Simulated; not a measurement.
# As2Se4Hg, PBE with spin-orbit coupling: a self-consistent calculation at fixed positions

Program: an electronic-structure code (development build), plane waves with its own PAW datasets. The cell is a known structure type with other elements put in, at an estimated volume. It was generated, and needn't be a real material.

## Input

Lengths are in Å, energies in eV and positions fractional. Keys for the starting density, mixing and convergence are left out.

```yaml
crystal:
  lattice:
    - [0.0, 5.754443, 0.0]
    - [5.754443, 0.0, 0.0]
    - [2.877221, 2.877221, -5.4272]
  atoms:
    - { symbol: As, position: [0.75, 0.25, 0.5] }
    - { symbol: Se, position: [0.375, 0.375, 0.75] }
    - { symbol: Se, position: [0.625, 0.125, 0.25] }
    - { symbol: Se, position: [0.875, 0.875, 0.75] }
    - { symbol: Se, position: [0.125, 0.625, 0.25] }
    - { symbol: As, position: [0.5, 0.5, 0.0] }
    - { symbol: Hg, position: [0.0, 0.0, 0.0] }
kpoints:
  mp_grid: { grid: [4, 4, 4], shift: [0.0, 0.0, 0.0] }
magnetization:
  noncollinear: true
  spin_orbit: true
scf:
  occupations: { method: fermi_dirac, width: 0.041 }
hamiltonian:
  pseudopotentials: { kind: paw_fr }
  xc: pbe
basis:
  ecutwfc: 420
```

## Result

- Free energy: -45441.2364 eV per cell, -6491.6052 eV per atom (its zero depends on the PAW datasets)
- Energy extrapolated to zero smearing: -45441.2337 eV per cell
- Valence electrons: 114
- k-points at the start of the run: 14
- Spin: spinor wavefunctions, with every site's spin moment under 0.01 μB

Electrons near each atom are the smooth valence density's integral over a sphere (radii in Å: As 1.40, Se 1.40, Hg 1.40). The spheres may overlap, only waves up to 11 Å⁻¹ are summed, and the values aren't ionic charges.

| Atom | Electrons |
|---|---|
| As 1 | 14.06 |
| Se 2 | 15.15 |
| Se 3 | 15.15 |
| Se 4 | 15.15 |
| Se 5 | 15.15 |
| As 6 | 14.05 |
| Hg 7 | 18.91 |

Long-wave Fourier components of the smooth valence density, as its integral over the cell times exp(-iG·r), in electrons:

| h k l | d, Å | Re | Im |
|---|---|---|---|
| 0 0 1 | 5.427 | 17.0 | 0.00 |
| 0 1 0 | 5.084 | 4.00 | -12.6 |
| 1 0 0 | 5.084 | 4.00 | 12.6 |
| 0 1 1 | 5.084 | 4.00 | 12.6 |
| 1 0 1 | 5.084 | 4.00 | -12.6 |
| 1 -1 0 | 4.069 | 15.1 | 0.00 |
| 1 1 1 | 4.069 | 15.1 | 0.00 |
| 1 -1 -1 | 3.256 | 34.2 | -45.8 |
| 1 1 0 | 3.256 | 34.2 | 45.8 |
| 1 -1 1 | 3.256 | 34.2 | 45.8 |
| 1 1 2 | 3.256 | 34.2 | -45.8 |
| 0 1 -1 | 3.063 | 2.58 | 9.98 |
| 1 0 -1 | 3.063 | 2.58 | -9.98 |
| 0 1 2 | 3.063 | 2.58 | -9.98 |

This state isn't known to be the ground state.
